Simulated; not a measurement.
# ZnO4C4H4, a composed functional: a self-consistent calculation at fixed positions

Program: an electronic-structure code (development build), plane waves with its own PAW datasets. The cell matches entry 7012468 of the Crystallography Open Database, at 1.041 times its volume per atom.

## Input

Lengths are in Å, energies in eV and positions fractional. Keys for the starting density, mixing and convergence are left out.

```yaml
crystal:
  lattice:
    - [3.8432149, 3.03216228, 0.0]
    - [3.8432149, -3.03216228, 0.0]
    - [2.01168612, 0.0, -6.00881202]
  atoms:
    - { symbol: Zn, position: [0.9956, 0.0044, 0.0] }
    - { symbol: O, position: [0.8061, 0.2007, 0.7488] }
    - { symbol: O, position: [0.7993, 0.1939, 0.2512] }
    - { symbol: C, position: [0.392, 0.414, 0.5863] }
    - { symbol: C, position: [0.586, 0.608, 0.4137] }
    - { symbol: H, position: [0.231, 0.538, 0.6679] }
    - { symbol: H, position: [0.462, 0.769, 0.3321] }
    - { symbol: H, position: [0.3089, 0.3133, 0.5103] }
    - { symbol: H, position: [0.6867, 0.6911, 0.4897] }
    - { symbol: C, position: [0.5435, 0.1941, 0.7576] }
    - { symbol: C, position: [0.8059, 0.4565, 0.2424] }
    - { symbol: O, position: [0.4096, 0.0128, 0.9029] }
    - { symbol: O, position: [0.9872, 0.5904, 0.0971] }
kpoints:
  mp_grid: { grid: [4, 4, 3], shift: [0.0, 0.0, 0.0] }
magnetization:
  spin_polarized: false
scf:
  occupations: { method: gaussian, width: 0.0137 }
  lower_state_search: "off"
hamiltonian:
  pseudopotentials: { kind: paw }
  xc: { exchange: { slater: 0.45, pbe: 0.55 }, correlation: pbesol }
basis:
  ecutwfc: 420
```

## Result

- Free energy: -6560.1126 eV per cell, -504.6240 eV per atom (its zero depends on the PAW datasets)
- Energy extrapolated to zero smearing: -6560.1126 eV per cell
- Valence electrons: 56
- k-points at the start of the run: 17
- Spin: not polarised

Electrons near each atom are the smooth valence density's integral over a sphere (radii in Å: Zn 1.40, O 0.95, C 1.06, H 0.66). The spheres may overlap, only waves up to 11 Å⁻¹ are summed, and the values aren't ionic charges.

| Atom | Electrons |
|---|---|
| Zn 1 | 11.73 |
| O 2 | 5.92 |
| O 3 | 5.92 |
| C 4 | 4.87 |
| C 5 | 4.87 |
| H 6 | 0.99 |
| H 7 | 0.99 |
| H 8 | 1.02 |
| H 9 | 1.02 |
| C 10 | 5.43 |
| C 11 | 5.43 |
| O 12 | 5.92 |
| O 13 | 5.92 |

Long-wave Fourier components of the smooth valence density, as its integral over the cell times exp(-iG·r), in electrons:

| h k l | d, Å | Re | Im |
|---|---|---|---|
| 0 0 1 | 6.009 | 11.5 | 0.00 |
| 0 1 0 | 4.662 | 5.88 | -10.2 |
| 1 0 0 | 4.662 | 5.88 | 10.2 |
| 0 1 1 | 4.109 | 21.4 | 8.73 |
| 1 0 1 | 4.109 | 21.4 | -8.73 |
| 1 1 1 | 3.676 | -4.72 | 0.00 |
| 1 1 0 | 3.644 | 10.9 | 0.00 |
| 0 1 -1 | 3.367 | 8.45 | -6.16 |
| 1 0 -1 | 3.367 | 8.45 | 6.16 |
| 1 -1 0 | 3.032 | -2.45 | -0.81 |
| 0 0 2 | 3.004 | 1.38 | 0.00 |
| 0 1 2 | 2.797 | 4.50 | 18.8 |
| 1 0 2 | 2.797 | 4.50 | -18.8 |
| 1 1 2 | 2.794 | 5.38 | 0.00 |

This state isn't known to be the ground state.
